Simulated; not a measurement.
# Rh4CeCdPtSnHf, PBE: a self-consistent calculation at fixed positions

Program: an electronic-structure code (development build), plane waves with its own PAW datasets. The cell is a stack of two films. It was generated, and needn't be a real material.

## Input

Lengths are in Å, energies in eV and positions fractional. Keys for the starting density, mixing and convergence are left out.

```yaml
crystal:
  lattice:
    - [4.612492, 0.106444, 0.023599]
    - [2.398429, 4.162618, 0.018342]
    - [0.042143, 0.013493, 8.695346]
  atoms:
    - { symbol: Rh, position: [0.90205, 0.132082, 0.457603] }
    - { symbol: Rh, position: [0.739437, 0.966181, 0.170742] }
    - { symbol: Rh, position: [0.910362, 0.635546, 0.453762] }
    - { symbol: Rh, position: [0.406254, 0.149285, 0.453679] }
    - { symbol: Ce, position: [0.39808, 0.636028, 0.248979] }
    - { symbol: Cd, position: [0.06829, 0.301486, 0.096509] }
    - { symbol: Pt, position: [0.535732, 0.739688, 0.667116] }
    - { symbol: Sn, position: [0.21393, 0.40995, 0.850253] }
    - { symbol: Hf, position: [0.547159, 0.732006, 0.941523] }
kpoints:
  mp_grid: { grid: [5, 5, 2], shift: [0.5, 0.5, 0.0] }
magnetization:
  spin_polarized: false
scf:
  occupations: { method: fermi_dirac, width: 0.1322 }
  lower_state_search: "off"
hamiltonian:
  pseudopotentials: { kind: paw }
  xc: pbe
basis:
  ecutwfc: 420
```

## Result

- Free energy: -74704.0655 eV per cell, -8300.4517 eV per atom (its zero depends on the PAW datasets)
- Energy extrapolated to zero smearing: -74703.7459 eV per cell
- Valence electrons: 158
- k-points at the start of the run: 26
- Spin: not polarised

Electrons near each atom are the smooth valence density's integral over a sphere (radii in Å: Rh 1.40, Ce 1.40, Cd 1.40, Pt 1.40, Sn 1.40, Hf 1.40). The spheres may overlap, only waves up to 11 Å⁻¹ are summed, and the values aren't ionic charges.

| Atom | Electrons |
|---|---|
| Rh 1 | 16.81 |
| Rh 2 | 16.50 |
| Rh 3 | 17.02 |
| Rh 4 | 17.05 |
| Ce 5 | 9.75 |
| Cd 6 | 19.36 |
| Pt 7 | 17.16 |
| Sn 8 | 12.52 |
| Hf 9 | 24.49 |

Long-wave Fourier components of the smooth valence density, as its integral over the cell times exp(-iG·r), in electrons:

| h k l | d, Å | Re | Im |
|---|---|---|---|
| 0 0 1 | 8.695 | -0.70 | -14.9 |
| 0 0 2 | 4.348 | 30.3 | 7.01 |
| 0 1 0 | 4.106 | -0.56 | 11.2 |
| 1 1 0 | 4.099 | -32.8 | -21.5 |
| 1 0 0 | 3.943 | -11.4 | 8.79 |
| 1 1 1 | 3.723 | 11.2 | -18.2 |
| 0 1 1 | 3.717 | -29.6 | -6.08 |
| 0 1 -1 | 3.709 | 5.87 | 21.6 |
| 1 1 -1 | 3.693 | -22.5 | -14.0 |
| 1 0 1 | 3.601 | -0.68 | -27.7 |
| 1 0 -1 | 3.582 | -17.2 | 13.1 |
| 1 1 2 | 2.998 | -20.0 | -14.3 |
| 0 1 2 | 2.989 | -1.40 | -16.5 |
| 0 1 -2 | 2.981 | 6.03 | 1.04 |

This state isn't known to be the ground state.
